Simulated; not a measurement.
# ZrK2B2O6, PBE: a self-consistent calculation at fixed positions

Program: an electronic-structure code (development build), plane waves with its own PAW datasets. The cell matches entry 4331426 of the Crystallography Open Database, at 0.981 times its volume per atom.

## Input

Lengths are in Å, energies in eV and positions fractional. Keys for the starting density, mixing and convergence are left out.

```yaml
crystal:
  lattice:
    - [2.624221, 4.545283, 0.0]
    - [-2.624221, 4.545283, 0.0]
    - [0.0, -3.030188, 5.801134]
  atoms:
    - { symbol: Zr, position: [0.0, 0.0, 0.0] }
    - { symbol: K, position: [0.20963, 0.20963, 0.62889] }
    - { symbol: K, position: [0.79037, 0.79037, 0.37111] }
    - { symbol: B, position: [0.4033, 0.4034, 0.21] }
    - { symbol: B, position: [0.5967, 0.5966, 0.79] }
    - { symbol: O, position: [0.25359, 0.25359, 0.21267] }
    - { symbol: O, position: [0.70549, 0.25359, 0.21267] }
    - { symbol: O, position: [0.25359, 0.70549, 0.21267] }
    - { symbol: O, position: [0.29451, 0.74641, 0.78733] }
    - { symbol: O, position: [0.74641, 0.74641, 0.78733] }
    - { symbol: O, position: [0.74641, 0.29451, 0.78733] }
kpoints:
  mp_grid: { grid: [4, 4, 3], shift: [0.5, 0.5, 0.5] }
magnetization:
  spin_polarized: false
scf:
  occupations: { method: fermi_dirac }
  lower_state_search: "off"
hamiltonian:
  pseudopotentials: { kind: paw }
  xc: pbe
basis:
  ecutwfc: 420
```

## Result

- Free energy: -10989.7283 eV per cell, -999.0662 eV per atom (its zero depends on the PAW datasets)
- Energy extrapolated to zero smearing: -10989.7283 eV per cell
- Valence electrons: 72
- k-points at the start of the run: 24
- Spin: not polarised

Electrons near each atom are the smooth valence density's integral over a sphere (radii in Å: Zr 1.40, K 1.40, B 1.15, O 0.95). The spheres may overlap, only waves up to 11 Å⁻¹ are summed, and the values aren't ionic charges.

| Atom | Electrons |
|---|---|
| Zr 1 | 10.46 |
| K 2 | 7.89 |
| K 3 | 7.89 |
| B 4 | 5.42 |
| B 5 | 5.42 |
| O 6 | 5.92 |
| O 7 | 5.92 |
| O 8 | 5.92 |
| O 9 | 5.92 |
| O 10 | 5.92 |
| O 11 | 5.92 |

Long-wave Fourier components of the smooth valence density, as its integral over the cell times exp(-iG·r), in electrons:

| h k l | d, Å | Re | Im |
|---|---|---|---|
| 0 0 1 | 5.801 | 8.22 | 0.00 |
| 0 1 0 | 4.398 | 5.00 | 0.00 |
| 1 0 0 | 4.398 | 5.00 | 0.00 |
| 1 1 -1 | 4.398 | 5.00 | 0.00 |
| 0 1 -1 | 4.029 | 7.58 | 0.00 |
| 1 0 -1 | 4.029 | 7.58 | 0.00 |
| 1 1 0 | 4.029 | 7.58 | 0.00 |
| 0 1 1 | 3.143 | -0.34 | 0.00 |
| 1 0 1 | 3.143 | -0.34 | 0.00 |
| 1 1 -2 | 3.143 | -0.34 | 0.00 |
| 0 0 2 | 2.901 | -20.8 | 0.00 |
| 1 0 -2 | 2.764 | 22.8 | 0.00 |
| 1 1 1 | 2.764 | 22.8 | 0.00 |
| 0 1 -2 | 2.764 | 22.8 | 0.00 |

This state isn't known to be the ground state.
